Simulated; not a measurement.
# K2SiF6, r2SCAN: a self-consistent calculation at fixed positions

Program: an electronic-structure code (development build), plane waves with its own PAW datasets. The cell is strained, with displaced atoms. It was generated, and needn't be a real material.

## Input

Lengths are in Å, energies in eV and positions fractional. Keys for the starting density, mixing and convergence are left out.

```yaml
crystal:
  lattice:
    - [-0.030755, 4.193952, 4.085212]
    - [4.11453, -0.116754, 4.17121]
    - [3.996628, 4.162048, 0.001149]
  atoms:
    - { symbol: K, position: [0.256917, 0.215101, 0.278909] }
    - { symbol: K, position: [0.786836, 0.72477, 0.749457] }
    - { symbol: Si, position: [0.015976, 0.003428, 0.983096] }
    - { symbol: F, position: [0.794939, 0.227006, 0.216395] }
    - { symbol: F, position: [0.200235, 0.819133, 0.181115] }
    - { symbol: F, position: [0.207244, 0.794943, 0.806618] }
    - { symbol: F, position: [0.762468, 0.229658, 0.80838] }
    - { symbol: F, position: [0.244938, 0.221707, 0.763473] }
    - { symbol: F, position: [0.794418, 0.750198, 0.235818] }
kpoints:
  mp_grid: { grid: [4, 4, 4], shift: [0.5, 0.5, 0.0] }
magnetization:
  spin_polarized: false
scf:
  occupations: { method: fermi_dirac }
  lower_state_search: "off"
hamiltonian:
  pseudopotentials: { kind: paw }
  xc: r2scan
basis:
  ecutwfc: 500
```

## Result

- Free energy: -8594.2950 eV per cell, -954.9217 eV per atom (its zero depends on the PAW datasets)
- Energy extrapolated to zero smearing: -8594.2950 eV per cell
- Valence electrons: 64
- k-points at the start of the run: 32
- Spin: not polarised

Electrons near each atom are the smooth valence density's integral over a sphere (radii in Å: K 1.40, Si 1.40, F 0.96). The spheres may overlap, only waves up to 11 Å⁻¹ are summed, and the values aren't ionic charges.

| Atom | Electrons |
|---|---|
| K 1 | 7.81 |
| K 2 | 7.80 |
| Si 3 | 6.75 |
| F 4 | 6.74 |
| F 5 | 6.86 |
| F 6 | 6.88 |
| F 7 | 6.74 |
| F 8 | 6.75 |
| F 9 | 6.72 |

Long-wave Fourier components of the smooth valence density, as the integral over the cell of the density times exp(-iG·r), in electrons:

| h k l | d, Å | Re | Im |
|---|---|---|---|
| 0 1 0 | 4.907 | 9.88 | -0.65 |
| 1 0 0 | 4.774 | 11.2 | -0.24 |
| 1 1 1 | 4.729 | 10.3 | -0.54 |
| 0 0 1 | 4.724 | 10.4 | 0.12 |
| 1 0 1 | 4.234 | 3.97 | -1.20 |
| 1 1 0 | 4.126 | 1.74 | -1.82 |
| 0 1 1 | 4.068 | 2.99 | 0.07 |
| 1 -1 0 | 2.987 | 1.93 | -8.87 |
| 0 1 -1 | 2.985 | 2.14 | 3.35 |
| 1 2 1 | 2.928 | 1.04 | 1.32 |
| 2 1 1 | 2.926 | 1.44 | -2.97 |
| 1 1 2 | 2.883 | 3.75 | 0.30 |
| 1 0 -1 | 2.868 | 1.22 | 0.97 |
| 1 -1 1 | 2.583 | -4.92 | -2.33 |

This state isn't known to be the ground state.
